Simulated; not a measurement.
# As2V2, a composed functional: a self-consistent calculation at fixed positions

Program: an electronic-structure code (development build), plane waves with its own PAW datasets. The cell is a known structure type with other elements put in, at an estimated volume. It was generated, and needn't be a real material.

## Input

Lengths are in Å, energies in eV and positions fractional. Keys for the starting density, mixing and convergence are left out.

```yaml
crystal:
  lattice:
    - [0.0, 3.367791, 0.0]
    - [3.367791, 0.0, 0.0]
    - [1.683896, 1.683896, -5.698033]
  atoms:
    - { symbol: As, position: [0.416, 0.416, 0.168] }
    - { symbol: As, position: [0.166, 0.666, 0.668] }
    - { symbol: V, position: [0.0, 0.0, 0.0] }
    - { symbol: V, position: [0.75, 0.25, 0.5] }
kpoints:
  mp_grid: { grid: [6, 6, 3], shift: [0.0, 0.0, 0.5] }
magnetization:
  spin_polarized: false
scf:
  occupations: { method: fermi_dirac }
  lower_state_search: "off"
hamiltonian:
  pseudopotentials: { kind: paw }
  xc: { exchange: { b88: 0.7, rpbe: 0.3 }, correlation: lda }
basis:
  ecutwfc: 420
```

## Result

- Free energy: -15689.6017 eV per cell, -3922.4004 eV per atom (its zero depends on the PAW datasets)
- Energy extrapolated to zero smearing: -15689.5596 eV per cell
- Valence electrons: 56
- k-points at the start of the run: 34
- Spin: not polarised

Electrons near each atom are the smooth valence density's integral over a sphere (radii in Å: As 1.40, V 1.40). The spheres may overlap, only waves up to 11 Å⁻¹ are summed, and the values aren't ionic charges.

| Atom | Electrons |
|---|---|
| As 1 | 14.40 |
| As 2 | 14.40 |
| V 3 | 12.26 |
| V 4 | 12.26 |

Long-wave Fourier components of the smooth valence density, as the integral over the cell of the density times exp(-iG·r), in electrons:

| h k l | d, Å | Re | Im |
|---|---|---|---|
| 0 1 1 | 3.230 | -5.63 | 4.96 |
| 1 0 1 | 3.230 | 4.96 | 5.63 |
| 0 1 0 | 3.230 | -5.63 | -4.96 |
| 1 0 0 | 3.230 | 4.96 | -5.63 |
| 0 0 2 | 2.849 | 6.02 | -16.7 |
| 0 1 2 | 2.520 | 16.3 | 1.54 |
| 0 1 -1 | 2.520 | 16.3 | -1.54 |
| 1 0 2 | 2.520 | -1.54 | 16.3 |
| 1 0 -1 | 2.520 | -1.54 | -16.3 |
| 1 1 0 | 2.197 | 20.4 | 13.7 |
| 1 1 2 | 2.197 | 20.4 | -13.7 |
| 1 -1 1 | 2.197 | 20.4 | -13.7 |
| 1 -1 -1 | 2.197 | 20.4 | 13.7 |
| 0 1 -2 | 1.888 | 7.96 | -14.4 |

This state isn't known to be the ground state.
